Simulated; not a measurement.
# Co3B2Ce, a composed functional: a self-consistent calculation at fixed positions

Program: an electronic-structure code (development build), plane waves with its own PAW datasets. The cell is strained, with displaced atoms. It was generated, and needn't be a real material.

## Input

Lengths are in Å, energies in eV and positions fractional. Keys for the starting density, mixing and convergence are left out.

```yaml
crystal:
  lattice:
    - [4.97662896, -0.01097073, 0.04016399]
    - [-2.4978154, 4.3831006, -0.06467944]
    - [0.02410951, -0.03091229, 3.02375943]
  atoms:
    - { symbol: Co, position: [0.49862091, 0.0032595, 0.50187507] }
    - { symbol: Co, position: [0.50611901, 0.5011283, 0.50690662] }
    - { symbol: Co, position: [0.0004141, 0.49890907, 0.50576713] }
    - { symbol: B, position: [0.33544534, 0.66741966, 0.99344205] }
    - { symbol: B, position: [0.6622205, 0.32689149, 0.98934843] }
    - { symbol: Ce, position: [0.99645469, 0.00010931, 0.99501801] }
kpoints:
  mp_grid: { grid: [3, 3, 4], shift: [0, 0, 0] }
magnetization:
  spin_polarized: false
scf:
  occupations: { method: fermi_dirac, width: 0.0118 }
hamiltonian:
  pseudopotentials: { kind: paw }
  xc: { preset: r2scan0, exx: 0.308 }
basis:
  ecutwfc: 500
```

## Result

The hybrid ran on the mesh above. Its free energy and density were then corrected to a 4×4×6 mesh, by adding the change that an r2SCAN run showed between the two meshes.

- Free energy: -22284.8373 eV per cell, -3714.1396 eV per atom (its zero depends on the PAW datasets)
- Valence electrons: 69
- k-points at the start of the run: 19
- Spin: not polarised

Electrons near each atom are the smooth valence density's integral over a sphere (radii in Å: Co 1.39, B 1.15, Ce 1.40). The spheres may overlap, only waves up to 11 Å⁻¹ are summed, and the values aren't ionic charges.

| Atom | Electrons |
|---|---|
| Co 1 | 17.52 |
| Co 2 | 17.51 |
| Co 3 | 17.50 |
| B 4 | 2.96 |
| B 5 | 3.00 |
| Ce 6 | 9.29 |

Long-wave Fourier components of the smooth valence density, as its integral over the cell times exp(-iG·r), in electrons:

| h k l | d, Å | Re | Im |
|---|---|---|---|
| 0 1 0 | 4.377 | -9.38 | -0.34 |
| 1 -1 0 | 4.334 | -9.47 | -0.56 |
| 1 0 0 | 4.318 | -9.52 | 0.55 |
| 0 0 1 | 3.023 | -31.0 | 1.49 |
| 1 -2 0 | 2.522 | -6.66 | -0.47 |
| 1 1 0 | 2.513 | -6.69 | -0.31 |
| 0 1 -1 | 2.511 | 13.4 | 0.96 |
| 1 -1 1 | 2.508 | 13.4 | 0.64 |
| 2 -1 0 | 2.488 | -6.71 | 1.49 |
| 1 0 1 | 2.481 | 13.2 | -0.44 |
| 1 0 -1 | 2.472 | 13.2 | -0.06 |
| 0 1 1 | 2.464 | 13.2 | -0.53 |
| 1 -1 -1 | 2.452 | 13.1 | 0.67 |
| 0 2 0 | 2.188 | 32.1 | -0.46 |

This state isn't known to be the ground state.
